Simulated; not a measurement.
# Sr2Mo2O8, PBE: a self-consistent calculation at fixed positions

Program: an electronic-structure code (development build), plane waves with its own PAW datasets. The cell matches entry 4001306 of the Crystallography Open Database, at 1.039 times its volume per atom.

## Input

Lengths are in Å, energies in eV and positions fractional. Keys for the starting density, mixing and convergence are left out.

```yaml
crystal:
  lattice:
    - [0.0, 5.481091, 0.0]
    - [5.481091, 0.0, 0.0]
    - [2.740545, 2.740545, -6.105744]
  atoms:
    - { symbol: Sr, position: [0.875, 0.625, 0.75] }
    - { symbol: Sr, position: [0.125, 0.375, 0.25] }
    - { symbol: Mo, position: [0.375, 0.125, 0.75] }
    - { symbol: Mo, position: [0.625, 0.875, 0.25] }
    - { symbol: O, position: [0.1579, 0.2806, 0.9134] }
    - { symbol: O, position: [0.7806, 0.9287, 0.4134] }
    - { symbol: O, position: [0.4287, 0.806, 0.9134] }
    - { symbol: O, position: [0.306, 0.6579, 0.4134] }
    - { symbol: O, position: [0.8421, 0.7194, 0.0866] }
    - { symbol: O, position: [0.2194, 0.0713, 0.5866] }
    - { symbol: O, position: [0.5713, 0.194, 0.0866] }
    - { symbol: O, position: [0.694, 0.3421, 0.5866] }
kpoints:
  mp_grid: { grid: [4, 4, 3], shift: [0.5, 0.5, 0.5] }
magnetization:
  spin_polarized: false
scf:
  occupations: { method: gaussian, width: 0.0372 }
  lower_state_search: "off"
hamiltonian:
  pseudopotentials: { kind: paw }
  xc: pbe
basis:
  ecutwfc: 420
```

## Result

- Free energy: -21551.1413 eV per cell, -1795.9284 eV per atom (its zero depends on the PAW datasets)
- Energy extrapolated to zero smearing: -21551.1413 eV per cell
- Valence electrons: 96
- k-points at the start of the run: 24
- Spin: not polarised

Electrons near each atom are the smooth valence density's integral over a sphere (radii in Å: Sr 1.40, Mo 1.40, O 0.95). The spheres may overlap, only waves up to 11 Å⁻¹ are summed, and the values aren't ionic charges.

| Atom | Electrons |
|---|---|
| Sr 1 | 8.00 |
| Sr 2 | 8.00 |
| Mo 3 | 14.07 |
| Mo 4 | 14.07 |
| O 5 | 5.71 |
| O 6 | 5.71 |
| O 7 | 5.71 |
| O 8 | 5.71 |
| O 9 | 5.71 |
| O 10 | 5.71 |
| O 11 | 5.71 |
| O 12 | 5.71 |

Long-wave Fourier components of the smooth valence density, as its integral over the cell times exp(-iG·r), in electrons:

| h k l | d, Å | Re | Im |
|---|---|---|---|
| 0 1 1 | 5.000 | 10.6 | 0.00 |
| 0 1 0 | 5.000 | 10.6 | 0.00 |
| 1 0 0 | 5.000 | -10.6 | 0.00 |
| 1 0 1 | 5.000 | 10.6 | 0.00 |
| 1 1 0 | 3.272 | -27.5 | 0.00 |
| 1 1 2 | 3.272 | 27.5 | 0.00 |
| 1 -1 -1 | 3.272 | -27.5 | 0.00 |
| 1 -1 1 | 3.272 | 27.5 | 0.00 |
| 1 0 -1 | 3.268 | -12.3 | 0.00 |
| 0 1 2 | 3.268 | -12.3 | 0.00 |
| 0 1 -1 | 3.268 | -12.3 | 0.00 |
| 1 0 2 | 3.268 | 12.3 | 0.00 |
| 0 0 2 | 3.053 | -7.90 | 0.00 |
| 0 2 1 | 2.740 | 3.16 | 0.00 |

This state isn't known to be the ground state.
